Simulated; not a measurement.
# Zr4Re8, a composed functional: a self-consistent calculation at fixed positions

Program: an electronic-structure code (development build), plane waves with its own PAW datasets. The cell is a slab in vacuum. It was generated, and needn't be a real material.

## Input

Lengths are in Å, energies in eV and positions fractional. Keys for the starting density, mixing and convergence are left out.

```yaml
crystal:
  lattice:
    - [8.999096, 0.0, 0.0]
    - [0.010231, 5.356904, 0.0]
    - [0.0, 0.0, 20.59229922]
  atoms:
    - { symbol: Zr, position: [0.052584, 0.264862, 0.58722434] }
    - { symbol: Zr, position: [0.566358, 0.291752, 0.41856474] }
    - { symbol: Zr, position: [0.441262, 0.211822, 0.56010513] }
    - { symbol: Zr, position: [0.943327, 0.273411, 0.42536554] }
    - { symbol: Re, position: [0.243294, 0.517038, 0.46311455] }
    - { symbol: Re, position: [0.725587, 0.753398, 0.41277567] }
    - { symbol: Re, position: [0.254706, 0.019526, 0.44590499] }
    - { symbol: Re, position: [0.740583, 0.017514, 0.5274575] }
    - { symbol: Re, position: [0.220888, 0.769348, 0.57776391] }
    - { symbol: Re, position: [0.745824, 0.514343, 0.52368474] }
    - { symbol: Re, position: [0.99156, 0.788625, 0.50113294] }
    - { symbol: Re, position: [0.495453, 0.735285, 0.48488201] }
kpoints:
  mp_grid: { grid: [2, 4, 1], shift: [0.0, 0.0, 0.0] }
magnetization:
  spin_polarized: false
scf:
  occupations: { method: fermi_dirac }
  lower_state_search: "off"
hamiltonian:
  pseudopotentials: { kind: paw }
  xc: { exchange: rpbe, correlation: vwn5 }
efield:
  axis: 3
  dipole_correction: true
basis:
  ecutwfc: 420
```

## Result

- Free energy: -104685.9403 eV per cell, -8723.8284 eV per atom (its zero depends on the PAW datasets)
- Energy extrapolated to zero smearing: -104685.6323 eV per cell
- Valence electrons: 168
- k-points at the start of the run: 6
- Spin: not polarised

Electrons near each atom are the smooth valence density's integral over a sphere (radii in Å: Zr 1.40, Re 1.40). The spheres may overlap, only waves up to 11 Å⁻¹ are summed, and the values aren't ionic charges.

| Atom | Electrons |
|---|---|
| Zr 1 | 9.77 |
| Zr 2 | 9.97 |
| Zr 3 | 9.86 |
| Zr 4 | 9.84 |
| Re 5 | 13.59 |
| Re 6 | 13.58 |
| Re 7 | 13.43 |
| Re 8 | 13.63 |
| Re 9 | 13.43 |
| Re 10 | 13.68 |
| Re 11 | 13.59 |
| Re 12 | 13.73 |

Long-wave Fourier components of the smooth valence density, as its integral over the cell times exp(-iG·r), in electrons:

| h k l | d, Å | Re | Im |
|---|---|---|---|
| 0 0 1 | 20.592 | -154 | -6.28 |
| 0 0 2 | 10.296 | 119 | 10.6 |
| 1 0 0 | 8.999 | -0.29 | 1.11 |
| 1 0 1 | 8.246 | 8.97 | 3.98 |
| 1 0 -1 | 8.246 | -7.45 | -6.66 |
| 0 0 3 | 6.864 | -72.9 | -11.8 |
| 1 0 2 | 6.776 | -13.4 | -6.32 |
| 1 0 -2 | 6.776 | 9.59 | 10.6 |
| 1 0 3 | 5.458 | 10.5 | 4.68 |
| 1 0 -3 | 5.458 | -4.40 | -11.9 |
| 0 1 0 | 5.357 | 1.10 | 12.0 |
| 0 1 1 | 5.184 | 0.23 | -10.8 |
| 0 1 -1 | 5.184 | -2.02 | -14.5 |
| 0 0 4 | 5.148 | 29.6 | 10.1 |

This state isn't known to be the ground state.
